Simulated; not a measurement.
# Y2Mn2O6, a composed functional: a self-consistent calculation at fixed positions

Program: an electronic-structure code (development build), plane waves with its own PAW datasets. The cell matches entry 2300162 of the Crystallography Open Database, at 1.003 times its volume per atom.

## Input

Lengths are in Å, energies in eV and positions fractional. Keys for the starting density, mixing and convergence are left out.

```yaml
crystal:
  lattice:
    - [1.81706, 3.147252, 0.0]
    - [-3.63413, 0.0, 0.0]
    - [0.0, 0.0, 11.366074]
  atoms:
    - { symbol: "Y", position: [0.0, 0.0, 0.0] }
    - { symbol: "Y", position: [0.0, 0.0, 0.5] }
    - { symbol: Mn, position: [0.66667, 0.33334, 0.25] }
    - { symbol: Mn, position: [0.33333, 0.66667, 0.75] }
    - { symbol: O, position: [0.0, 0.0, 0.25] }
    - { symbol: O, position: [0.0, 0.0, 0.75] }
    - { symbol: O, position: [0.66667, 0.33334, 0.08707] }
    - { symbol: O, position: [0.33333, 0.66667, 0.58707] }
    - { symbol: O, position: [0.66667, 0.33334, 0.41293] }
    - { symbol: O, position: [0.33334, 0.66667, 0.91293] }
kpoints:
  mp_grid: { grid: [6, 6, 2], shift: [0.0, 0.0, 0.5] }
magnetization:
  spin_polarized: false
scf:
  occupations: { method: fermi_dirac }
  lower_state_search: "off"
hamiltonian:
  pseudopotentials: { kind: paw }
  xc: { exchange: r2scan, correlation: pbesol }
basis:
  ecutwfc: 500
```

## Result

- Free energy: -18976.7360 eV per cell, -1897.6736 eV per atom (its zero depends on the PAW datasets)
- Energy extrapolated to zero smearing: -18976.4539 eV per cell
- Valence electrons: 88
- k-points at the start of the run: 7
- Spin: not polarised

Electrons near each atom are the smooth valence density's integral over a sphere (radii in Å: Y 1.40, Mn 1.40, O 0.95). The spheres may overlap, only waves up to 11 Å⁻¹ are summed, and the values aren't ionic charges.

| Atom | Electrons |
|---|---|
| Y 1 | 8.87 |
| Y 2 | 8.87 |
| Mn 3 | 14.99 |
| Mn 4 | 14.99 |
| O 5 | 5.61 |
| O 6 | 5.61 |
| O 7 | 5.81 |
| O 8 | 5.81 |
| O 9 | 5.81 |
| O 10 | 5.81 |

Long-wave Fourier components of the smooth valence density, as its integral over the cell times exp(-iG·r), in electrons:

| h k l | d, Å | Re | Im |
|---|---|---|---|
| 0 0 2 | 5.683 | -10.2 | 0.00 |
| 1 0 0 | 3.147 | 0.35 | 0.00 |
| 1 -1 0 | 3.147 | 0.35 | 0.00 |
| 0 1 0 | 3.147 | 0.35 | 0.00 |
| 1 0 1 | 3.033 | 26.3 | 0.00 |
| 1 0 -1 | 3.033 | -26.3 | 0.00 |
| 0 1 1 | 3.033 | -26.3 | 0.00 |
| 0 1 -1 | 3.033 | 26.3 | 0.00 |
| 1 -1 1 | 3.033 | -26.3 | 0.00 |
| 1 -1 -1 | 3.033 | 26.3 | 0.00 |
| 0 0 4 | 2.841 | 28.2 | 0.00 |
| 0 1 2 | 2.753 | 6.76 | 0.00 |
| 0 1 -2 | 2.753 | 6.76 | 0.00 |
| 1 0 2 | 2.753 | 6.76 | 0.00 |

This state isn't known to be the ground state.
